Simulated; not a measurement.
# Dy2Co4, PBE: a self-consistent calculation at fixed positions

Program: an electronic-structure code (development build), plane waves with its own PAW datasets. The cell is a known structure type with other elements put in, then strained and with its atoms displaced. It was generated, and needn't be a real material.

## Input

Lengths are in Å, energies in eV and positions fractional. Keys for the starting density, mixing and convergence are left out.

```yaml
crystal:
  lattice:
    - [-0.002598, 3.678334, 3.67503]
    - [3.664914, -0.008716, 3.681147]
    - [3.664803, 3.684341, -0.008605]
  atoms:
    - { symbol: Dy, position: [0.991807, 0.046009, 0.000443] }
    - { symbol: Dy, position: [0.232287, 0.251957, 0.24796] }
    - { symbol: Co, position: [0.660874, 0.618497, 0.651189] }
    - { symbol: Co, position: [0.112403, 0.642443, 0.609359] }
    - { symbol: Co, position: [0.608037, 0.622282, 0.14643] }
    - { symbol: Co, position: [0.659846, 0.135769, 0.628619] }
kpoints:
  mp_grid: { grid: [4, 4, 4], shift: [0.0, 0.0, 0.0] }
magnetization:
  spin_polarized: false
scf:
  occupations: { method: fermi_dirac }
  lower_state_search: "off"
hamiltonian:
  pseudopotentials: { kind: paw }
  xc: pbe
basis:
  ecutwfc: 420
```

## Result

- Free energy: -41708.2763 eV per cell, -6951.3794 eV per atom (its zero depends on the PAW datasets)
- Energy extrapolated to zero smearing: -41707.4273 eV per cell
- Valence electrons: 108
- k-points at the start of the run: 36
- Spin: not polarised

Electrons near each atom are the smooth valence density's integral over a sphere (radii in Å: Dy 1.40, Co 1.39). The spheres may overlap, only waves up to 11 Å⁻¹ are summed, and the values aren't ionic charges.

| Atom | Electrons |
|---|---|
| Dy 1 | 18.04 |
| Dy 2 | 18.02 |
| Co 3 | 16.63 |
| Co 4 | 16.64 |
| Co 5 | 16.60 |
| Co 6 | 16.62 |

Long-wave Fourier components of the smooth valence density, as its integral over the cell times exp(-iG·r), in electrons:

| h k l | d, Å | Re | Im |
|---|---|---|---|
| 0 1 0 | 4.253 | -6.00 | 0.39 |
| 0 0 1 | 4.253 | -5.22 | 4.43 |
| 1 0 0 | 4.243 | 1.45 | 9.67 |
| 1 1 1 | 4.239 | -6.38 | -9.92 |
| 1 0 1 | 3.686 | -10.6 | 0.13 |
| 1 1 0 | 3.682 | 3.19 | -5.07 |
| 0 1 1 | 3.666 | 0.40 | -4.20 |
| 0 1 -1 | 2.610 | 21.8 | -4.75 |
| 1 -1 0 | 2.600 | 21.7 | 2.72 |
| 2 1 1 | 2.600 | 22.4 | 0.26 |
| 1 0 -1 | 2.599 | 22.6 | -3.81 |
| 1 1 2 | 2.598 | 23.0 | 4.24 |
| 1 2 1 | 2.597 | 22.3 | 2.82 |
| 1 -1 1 | 2.224 | 29.1 | -17.9 |

This state isn't known to be the ground state.
